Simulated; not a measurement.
# Si2TmFe2, a composed functional: a self-consistent calculation at fixed positions

Program: an electronic-structure code (development build), plane waves with its own PAW datasets. The cell is a known structure type with other elements put in, then strained and with its atoms displaced. It was generated, and needn't be a real material.

## Input

Lengths are in Å, energies in eV and positions fractional. Keys for the starting density, mixing and convergence are left out.

```yaml
crystal:
  lattice:
    - [0.038378, 3.857558, -0.055269]
    - [3.949979, 0.038378, -0.036061]
    - [2.041976, 2.021225, -5.094565]
  atoms:
    - { symbol: Si, position: [0.385777, 0.363132, 0.249377] }
    - { symbol: Si, position: [0.617388, 0.61816, 0.748973] }
    - { symbol: Tm, position: [0.012066, 0.995717, 0.996571] }
    - { symbol: Fe, position: [0.759879, 0.253865, 0.49155] }
    - { symbol: Fe, position: [0.2516, 0.760639, 0.494775] }
kpoints:
  mp_grid: { grid: [5, 5, 4], shift: [0.0, 0.5, 0.0] }
magnetization:
  spin_polarized: false
scf:
  occupations: { method: fermi_dirac, width: 0.0393 }
  lower_state_search: "off"
hamiltonian:
  pseudopotentials: { kind: paw }
  xc: { exchange: rpw86, correlation: pbe }
basis:
  ecutwfc: 420
```

## Result

- Free energy: -23288.6984 eV per cell, -4657.7397 eV per atom (its zero depends on the PAW datasets)
- Energy extrapolated to zero smearing: -23288.6429 eV per cell
- Valence electrons: 63
- k-points at the start of the run: 51
- Spin: not polarised

Electrons near each atom are the smooth valence density's integral over a sphere (radii in Å: Si 1.40, Tm 1.40, Fe 1.40). The spheres may overlap, only waves up to 11 Å⁻¹ are summed, and the values aren't ionic charges.

| Atom | Electrons |
|---|---|
| Si 1 | 3.88 |
| Si 2 | 3.80 |
| Tm 3 | 20.90 |
| Fe 4 | 16.06 |
| Fe 5 | 16.07 |

Long-wave Fourier components of the smooth valence density, as its integral over the cell times exp(-iG·r), in electrons:

| h k l | d, Å | Re | Im |
|---|---|---|---|
| 0 0 1 | 5.047 | -8.62 | -0.80 |
| 0 1 1 | 3.700 | 14.2 | 0.69 |
| 0 1 0 | 3.655 | 15.6 | 0.30 |
| 1 0 1 | 3.637 | 14.7 | -0.94 |
| 1 0 0 | 3.568 | 15.4 | -1.32 |
| 1 1 1 | 2.786 | -5.10 | 0.55 |
| 1 -1 0 | 2.733 | -5.21 | -1.86 |
| 0 1 2 | 2.584 | 16.1 | 1.11 |
| 1 0 2 | 2.572 | 15.4 | -0.46 |
| 0 1 -1 | 2.538 | 14.8 | 0.15 |
| 0 0 2 | 2.523 | 33.1 | 2.36 |
| 1 0 -1 | 2.500 | 13.9 | -1.31 |
| 1 1 2 | 2.474 | 34.0 | -0.01 |
| 1 -1 1 | 2.411 | 33.2 | -0.05 |

This state isn't known to be the ground state.
